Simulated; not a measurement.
# TlCe, PBE: a self-consistent calculation at fixed positions

Program: an electronic-structure code (development build), plane waves with its own PAW datasets. The cell is a known structure type with other elements put in, then strained and with its atoms displaced. It was generated, and needn't be a real material.

## Input

Lengths are in Å, energies in eV and positions fractional. Keys for the starting density, mixing and convergence are left out.

```yaml
crystal:
  lattice:
    - [4.044853, -0.096035, 0.095531]
    - [-0.096035, 4.024125, -0.010487]
    - [0.095531, -0.010487, 4.088033]
  atoms:
    - { symbol: Tl, position: [0.990943, 0.015806, 0.011936] }
    - { symbol: Ce, position: [0.501947, 0.502231, 0.513078] }
kpoints:
  mp_grid: { grid: [5, 5, 5], shift: [0.5, 0.0, 0.5] }
magnetization:
  spin_polarized: true
scf:
  occupations: { method: fermi_dirac }
hamiltonian:
  pseudopotentials: { kind: paw }
  xc: pbe
basis:
  ecutwfc: 420
```

## Result

- Free energy: -18020.2094 eV per cell, -9010.1047 eV per atom (its zero depends on the PAW datasets)
- Energy extrapolated to zero smearing: -18020.0784 eV per cell
- Valence electrons: 25
- k-points at the start of the run: 63
- Spin: collinear
- Total spin moment of the cell: about 1.4 μB

Electrons near each atom are the smooth valence density's integral over a sphere (radii in Å: Tl 1.40, Ce 1.40). The spheres may overlap, only waves up to 11 Å⁻¹ are summed, and the values aren't ionic charges. The spin moments are the program's own, from other spheres that don't overlap.

| Atom | Electrons | Spin moment, μB |
|---|---|---|
| Tl 1 | 11.33 | 0.02 |
| Ce 2 | 9.27 | 1.14 |

Long-wave Fourier components of the smooth valence density, as the integral over the cell of the density times exp(-iG·r), in electrons:

| h k l | d, Å | Re | Im |
|---|---|---|---|
| 0 0 1 | 4.085 | 2.24 | -0.12 |
| 1 0 0 | 4.038 | 2.24 | 0.60 |
| 0 1 0 | 4.021 | 2.21 | -0.80 |
| 1 0 1 | 2.941 | 11.1 | -0.54 |
| 1 -1 0 | 2.919 | 11.0 | 1.05 |
| 0 1 -1 | 2.870 | 10.8 | 0.13 |
| 0 1 1 | 2.860 | 10.6 | -1.53 |
| 1 0 -1 | 2.807 | 10.3 | 1.12 |
| 1 1 0 | 2.784 | 10.3 | -0.37 |
| 1 -1 1 | 2.417 | 2.15 | 0.66 |
| 1 -1 -1 | 2.335 | 1.99 | 0.89 |
| 1 1 1 | 2.333 | 2.10 | -0.27 |
| 1 1 -1 | 2.269 | 2.09 | 0.01 |
| 0 0 2 | 2.042 | 5.63 | -0.88 |

This state isn't known to be the ground state. An open f shell has many self-consistent states, and a run often ends in a higher one.
